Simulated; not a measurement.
# La3Pd3Mn3, r2SCAN: a self-consistent calculation at fixed positions

Program: an electronic-structure code (development build), plane waves with its own PAW datasets. The cell is a known structure type with other elements put in, then strained and with its atoms displaced. It was generated, and needn't be a real material.

## Input

Lengths are in Å, energies in eV and positions fractional. Keys for the starting density, mixing and convergence are left out.

```yaml
crystal:
  lattice:
    - [7.142122, -0.057874, -0.126205]
    - [-3.621182, 6.576585, 0.127215]
    - [-0.064553, 0.037866, 3.99954]
  atoms:
    - { symbol: La, position: [0.576909, 0.996516, 0.503499] }
    - { symbol: La, position: [0.396476, 0.422664, 0.502491] }
    - { symbol: La, position: [0.008826, 0.594964, 0.551199] }
    - { symbol: Pd, position: [0.997558, 0.002605, 0.484212] }
    - { symbol: Mn, position: [0.240243, 0.005646, 0.9414] }
    - { symbol: Mn, position: [0.758007, 0.750775, 0.981117] }
    - { symbol: Mn, position: [0.003534, 0.245759, 0.010077] }
    - { symbol: Pd, position: [0.321383, 0.671883, 0.008301] }
    - { symbol: Pd, position: [0.654821, 0.321048, 0.015562] }
kpoints:
  mp_grid: { grid: [3, 3, 5], shift: [0.0, 0.5, 0.5] }
magnetization:
  spin_polarized: false
scf:
  occupations: { method: fermi_dirac, width: 0.0246 }
  lower_state_search: "off"
hamiltonian:
  pseudopotentials: { kind: paw }
  xc: r2scan
basis:
  ecutwfc: 500
```

## Result

- Free energy: -51458.9919 eV per cell, -5717.6658 eV per atom (its zero depends on the PAW datasets)
- Energy extrapolated to zero smearing: -51458.9755 eV per cell
- Valence electrons: 132
- k-points at the start of the run: 23
- Spin: not polarised

Electrons near each atom are the smooth valence density's integral over a sphere (radii in Å: La 1.40, Pd 1.40, Mn 1.40). The spheres may overlap, only waves up to 11 Å⁻¹ are summed, and the values aren't ionic charges.

| Atom | Electrons |
|---|---|
| La 1 | 8.30 |
| La 2 | 8.31 |
| La 3 | 8.34 |
| Pd 4 | 17.43 |
| Mn 5 | 14.33 |
| Mn 6 | 14.20 |
| Mn 7 | 14.26 |
| Pd 8 | 17.54 |
| Pd 9 | 17.41 |

Long-wave Fourier components of the smooth valence density, as its integral over the cell times exp(-iG·r), in electrons:

| h k l | d, Å | Re | Im |
|---|---|---|---|
| 0 1 0 | 6.546 | 9.64 | -0.07 |
| 1 -1 0 | 6.308 | 7.84 | 0.13 |
| 1 0 0 | 6.228 | 9.50 | -2.91 |
| 0 0 1 | 3.997 | 31.8 | 3.69 |
| 1 -2 0 | 3.749 | 22.0 | -11.4 |
| 1 1 0 | 3.698 | 21.9 | -9.36 |
| 2 -1 0 | 3.569 | 24.5 | 14.4 |
| 0 1 1 | 3.441 | -13.6 | 1.52 |
| 1 -1 -1 | 3.437 | -15.7 | -1.74 |
| 1 0 -1 | 3.395 | -12.7 | -0.55 |
| 0 1 -1 | 3.383 | -6.93 | -3.24 |
| 1 0 1 | 3.333 | -6.30 | 0.79 |
| 1 -1 1 | 3.319 | -5.59 | -1.44 |
| 0 2 0 | 3.273 | -4.42 | -2.55 |

This state isn't known to be the ground state.
